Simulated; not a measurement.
# O2Ge2Au2, a composed functional: a self-consistent calculation at fixed positions

Program: an electronic-structure code (development build), plane waves with its own PAW datasets. The cell is a known structure type with other elements put in, then strained and with its atoms displaced. It was generated, and needn't be a real material.

## Input

Lengths are in Å, energies in eV and positions fractional. Keys for the starting density, mixing and convergence are left out.

```yaml
crystal:
  lattice:
    - [-1.907392, 3.267652, 3.425563]
    - [4.092154, 0.048395, 0.116353]
    - [1.986605, 3.25223, -3.364229]
  atoms:
    - { symbol: O, position: [0.562355, 0.507638, 0.376934] }
    - { symbol: O, position: [0.221246, 0.70204, 0.803061] }
    - { symbol: Ge, position: [0.673031, 0.286035, 0.014019] }
    - { symbol: Ge, position: [0.000616, 0.295961, 0.372185] }
    - { symbol: Au, position: [0.171921, 0.008879, 0.179933] }
    - { symbol: Au, position: [0.800905, 0.98655, 0.834688] }
kpoints:
  mp_grid: { grid: [4, 5, 4], shift: [0.0, 0.0, 0.5] }
magnetization:
  spin_polarized: false
scf:
  occupations: { method: cold, width: 0.0576 }
  lower_state_search: "off"
hamiltonian:
  pseudopotentials: { kind: paw }
  xc: { exchange: r2scan, correlation: pbesol }
basis:
  ecutwfc: 500
```

## Result

- Free energy: -36099.6577 eV per cell, -6016.6096 eV per atom (its zero depends on the PAW datasets)
- Energy extrapolated to zero smearing: -36099.6580 eV per cell
- Valence electrons: 78
- k-points at the start of the run: 40
- Spin: not polarised

Electrons near each atom are the smooth valence density's integral over a sphere (radii in Å: O 0.95, Ge 1.40, Au 1.40). The spheres may overlap, only waves up to 11 Å⁻¹ are summed, and the values aren't ionic charges.

| Atom | Electrons |
|---|---|
| O 1 | 5.40 |
| O 2 | 5.39 |
| Ge 3 | 13.57 |
| Ge 4 | 13.30 |
| Au 5 | 18.15 |
| Au 6 | 18.37 |

Long-wave Fourier components of the smooth valence density, as its integral over the cell times exp(-iG·r), in electrons:

| h k l | d, Å | Re | Im |
|---|---|---|---|
| 1 0 0 | 4.779 | 14.4 | 8.07 |
| 0 0 1 | 4.696 | 15.7 | -8.71 |
| 0 1 0 | 3.607 | 14.9 | -15.0 |
| 0 1 1 | 3.499 | 1.11 | 2.17 |
| 1 0 -1 | 3.449 | 10.7 | 12.8 |
| 1 -1 -1 | 3.431 | 10.3 | -4.09 |
| 1 -1 0 | 3.427 | 0.87 | 3.00 |
| 1 0 1 | 3.259 | -17.4 | 2.45 |
| 1 1 0 | 2.531 | 19.5 | -5.37 |
| 0 1 -1 | 2.479 | 22.3 | -4.51 |
| 1 1 1 | 2.454 | -12.9 | 10.6 |
| 2 0 0 | 2.390 | -9.66 | -12.9 |
| 1 -1 -2 | 2.388 | 13.5 | -4.56 |
| 2 -1 -1 | 2.385 | 14.5 | -10.5 |

This state isn't known to be the ground state.
